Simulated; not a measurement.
# Ge4W, r2SCAN: a self-consistent calculation at fixed positions

Program: an electronic-structure code (development build), plane waves with its own PAW datasets. The cell is a crystal's, with a point defect. It was generated, and needn't be a real material.

## Input

Lengths are in Å, energies in eV and positions fractional. Keys for the starting density, mixing and convergence are left out.

```yaml
crystal:
  lattice:
    - [-1.661647, 1.646896, 4.056536]
    - [3.240624, -0.030188, -0.02127]
    - [-0.060377, 6.469259, 0.023484]
  atoms:
    - { symbol: Ge, position: [0.668436, 0.354572, 0.772126] }
    - { symbol: Ge, position: [0.655898, 0.26609, 0.357834] }
    - { symbol: Ge, position: [0.340877, 0.710338, 0.699855] }
    - { symbol: Ge, position: [0.371902, 0.705252, 0.15614] }
    - { symbol: W, position: [0.057411, 0.000195, 0.951325] }
kpoints:
  mp_grid: { grid: [5, 6, 3], shift: [0.0, 0.5, 0.0] }
magnetization:
  spin_polarized: false
scf:
  occupations: { method: cold, width: 0.2962 }
  lower_state_search: "off"
hamiltonian:
  pseudopotentials: { kind: paw }
  xc: r2scan
basis:
  ecutwfc: 500
```

## Result

- Free energy: -27603.4924 eV per cell, -5520.6985 eV per atom (its zero depends on the PAW datasets)
- Energy extrapolated to zero smearing: -27603.4912 eV per cell
- Valence electrons: 70
- k-points at the start of the run: 45
- Spin: not polarised

Electrons near each atom are the smooth valence density's integral over a sphere (radii in Å: Ge 1.40, W 1.40). The spheres may overlap, only waves up to 11 Å⁻¹ are summed, and the values aren't ionic charges.

| Atom | Electrons |
|---|---|
| Ge 1 | 13.43 |
| Ge 2 | 12.95 |
| Ge 3 | 14.03 |
| Ge 4 | 13.03 |
| W 5 | 12.86 |

Long-wave Fourier components of the smooth valence density, as its integral over the cell times exp(-iG·r), in electrons:

| h k l | d, Å | Re | Im |
|---|---|---|---|
| 0 0 1 | 5.990 | 8.19 | 7.72 |
| 1 0 1 | 4.154 | 10.4 | -6.53 |
| 1 0 0 | 4.040 | -16.4 | -1.97 |
| 1 -1 0 | 3.021 | -15.7 | -2.36 |
| 1 0 2 | 3.010 | -1.68 | 4.05 |
| 0 0 2 | 2.995 | -16.8 | 1.72 |
| 0 1 0 | 2.994 | -4.45 | 1.37 |
| 1 0 -1 | 2.883 | 6.17 | -9.63 |
| 1 -1 1 | 2.880 | 14.6 | 4.37 |
| 0 1 1 | 2.827 | 4.51 | 4.11 |
| 0 1 -1 | 2.550 | 5.80 | 9.32 |
| 1 -1 -1 | 2.546 | 3.91 | 1.07 |
| 1 -1 2 | 2.311 | 32.6 | 2.19 |
| 0 1 2 | 2.268 | 32.6 | 2.49 |

This state isn't known to be the ground state.
